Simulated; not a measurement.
# Al2O8Ag2N4, r2SCAN: a self-consistent calculation at fixed positions

Program: an electronic-structure code (development build), plane waves with its own PAW datasets. The cell is a known structure type with other elements put in, at an estimated volume. It was generated, and needn't be a real material.

## Input

Lengths are in Å, energies in eV and positions fractional. Keys for the starting density, mixing and convergence are left out.

```yaml
crystal:
  lattice:
    - [-3.82812, 5.186564, 0.0]
    - [3.82812, 0.0, 5.252357]
    - [3.82812, 5.186564, 0.0]
  atoms:
    - { symbol: Al, position: [0.504, 0.0, 0.504] }
    - { symbol: Al, position: [0.754, 0.5, 0.754] }
    - { symbol: O, position: [0.3354, 0.18, 0.0734] }
    - { symbol: O, position: [0.4054, 0.32, 0.5034] }
    - { symbol: O, position: [0.5034, 0.68, 0.4054] }
    - { symbol: O, position: [0.0734, 0.82, 0.3354] }
    - { symbol: Ag, position: [0.0, 0.0, 0.0] }
    - { symbol: Ag, position: [0.25, 0.5, 0.25] }
    - { symbol: O, position: [0.7851, 0.1862, 0.6869] }
    - { symbol: O, position: [0.8489, 0.3138, 0.1231] }
    - { symbol: O, position: [0.1231, 0.6862, 0.8489] }
    - { symbol: O, position: [0.6869, 0.8138, 0.7851] }
    - { symbol: "N", position: [0.2701, 0.0, 0.2701] }
    - { symbol: "N", position: [0.5201, 0.5, 0.5201] }
    - { symbol: "N", position: [0.79, 0.0, 0.79] }
    - { symbol: "N", position: [0.04, 0.5, 0.04] }
kpoints:
  mp_grid: { grid: [4, 4, 4], shift: [0.5, 0.0, 0.5] }
magnetization:
  spin_polarized: false
scf:
  occupations: { method: fermi_dirac, width: 0.1133 }
  lower_state_search: "off"
hamiltonian:
  pseudopotentials: { kind: paw }
  xc: r2scan
basis:
  ecutwfc: 500
```

## Result

- Free energy: -22354.1088 eV per cell, -1397.1318 eV per atom (its zero depends on the PAW datasets)
- Energy extrapolated to zero smearing: -22354.0043 eV per cell
- Valence electrons: 112
- k-points at the start of the run: 15
- Spin: not polarised

Electrons near each atom are the smooth valence density's integral over a sphere (radii in Å: Al 1.40, O 0.95, Ag 1.40, N 1.02). The spheres may overlap, only waves up to 11 Å⁻¹ are summed, and the values aren't ionic charges.

| Atom | Electrons |
|---|---|
| Al 1 | 1.68 |
| Al 2 | 1.68 |
| O 3 | 6.11 |
| O 4 | 6.11 |
| O 5 | 6.11 |
| O 6 | 6.11 |
| Ag 7 | 18.00 |
| Ag 8 | 18.00 |
| O 9 | 6.17 |
| O 10 | 6.17 |
| O 11 | 6.17 |
| O 12 | 6.17 |
| N 13 | 6.44 |
| N 14 | 6.44 |
| N 15 | 6.71 |
| N 16 | 6.71 |

Long-wave Fourier components of the smooth valence density, as its integral over the cell times exp(-iG·r), in electrons:

| h k l | d, Å | Re | Im |
|---|---|---|---|
| 0 0 1 | 5.314 | 13.5 | -14.5 |
| 0 1 1 | 5.314 | 14.5 | 13.5 |
| 1 0 0 | 5.314 | 13.5 | -14.5 |
| 1 -1 0 | 5.314 | 14.5 | 13.5 |
| 1 1 1 | 3.691 | 3.00 | -0.35 |
| 1 -1 1 | 3.691 | 3.00 | -0.35 |
| 1 0 -1 | 3.094 | 52.3 | 0.00 |
| 1 -2 -1 | 3.094 | 52.3 | 0.00 |
| 0 1 2 | 3.080 | -12.8 | -6.16 |
| 2 -1 0 | 3.080 | -12.8 | -6.16 |
| 0 1 -1 | 3.044 | 16.8 | -17.5 |
| 0 2 1 | 3.044 | 17.5 | -16.8 |
| 1 1 0 | 3.044 | 16.8 | 17.5 |
| 1 -2 0 | 3.044 | 17.5 | -16.8 |

This state isn't known to be the ground state.
